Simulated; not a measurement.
# Si4Ce2Mn2, PBE: a self-consistent calculation at fixed positions

Program: an electronic-structure code (development build), plane waves with its own PAW datasets. The cell is strained, with displaced atoms. It was generated, and needn't be a real material.

## Input

Lengths are in Å, energies in eV and positions fractional. Keys for the starting density, mixing and convergence are left out.

```yaml
crystal:
  lattice:
    - [3.957515, -0.02225, 0.007049]
    - [2.026174, -8.700463, -0.048428]
    - [-0.006917, -0.023923, -3.985797]
  atoms:
    - { symbol: Si, position: [0.463488, 0.072292, 0.748552] }
    - { symbol: Si, position: [0.52752, 0.912252, 0.212001] }
    - { symbol: Ce, position: [0.080642, 0.813119, 0.770645] }
    - { symbol: Ce, position: [0.89071, 0.190038, 0.244154] }
    - { symbol: Si, position: [0.300512, 0.346842, 0.762861] }
    - { symbol: Si, position: [0.673362, 0.648809, 0.242118] }
    - { symbol: Mn, position: [0.732387, 0.522847, 0.729705] }
    - { symbol: Mn, position: [0.224231, 0.496613, 0.216974] }
kpoints:
  mp_grid: { grid: [5, 2, 5], shift: [0.0, 0.5, 0.0] }
magnetization:
  spin_polarized: false
scf:
  occupations: { method: fermi_dirac }
  lower_state_search: "off"
hamiltonian:
  pseudopotentials: { kind: paw }
  xc: pbe
basis:
  ecutwfc: 420
```

## Result

- Free energy: -23495.6391 eV per cell, -2936.9549 eV per atom (its zero depends on the PAW datasets)
- Energy extrapolated to zero smearing: -23495.3839 eV per cell
- Valence electrons: 70
- k-points at the start of the run: 25
- Spin: not polarised

Electrons near each atom are the smooth valence density's integral over a sphere (radii in Å: Si 1.40, Ce 1.40, Mn 1.40). The spheres may overlap, only waves up to 11 Å⁻¹ are summed, and the values aren't ionic charges.

| Atom | Electrons |
|---|---|
| Si 1 | 3.70 |
| Si 2 | 3.77 |
| Ce 3 | 9.48 |
| Ce 4 | 9.41 |
| Si 5 | 3.72 |
| Si 6 | 4.00 |
| Mn 7 | 14.79 |
| Mn 8 | 14.80 |

Long-wave Fourier components of the smooth valence density, as its integral over the cell times exp(-iG·r), in electrons:

| h k l | d, Å | Re | Im |
|---|---|---|---|
| 0 1 0 | 8.688 | -18.5 | 1.92 |
| 0 2 0 | 4.344 | 14.9 | -2.60 |
| 0 0 1 | 3.986 | 2.87 | 0.16 |
| 1 1 0 | 3.868 | 2.73 | 0.21 |
| 1 0 0 | 3.849 | 6.24 | 0.84 |
| 0 1 1 | 3.639 | -9.01 | 0.69 |
| 0 1 -1 | 3.606 | 8.33 | 0.21 |
| 1 2 0 | 3.285 | 3.03 | -0.01 |
| 1 -1 0 | 3.251 | -0.29 | 0.25 |
| 0 2 1 | 2.955 | -2.60 | 1.09 |
| 0 2 -1 | 2.919 | 3.33 | 1.06 |
| 0 3 0 | 2.896 | -25.2 | 3.96 |
| 1 0 -1 | 2.777 | 13.8 | -1.28 |
| 1 1 -1 | 2.777 | -13.2 | 2.60 |

This state isn't known to be the ground state.
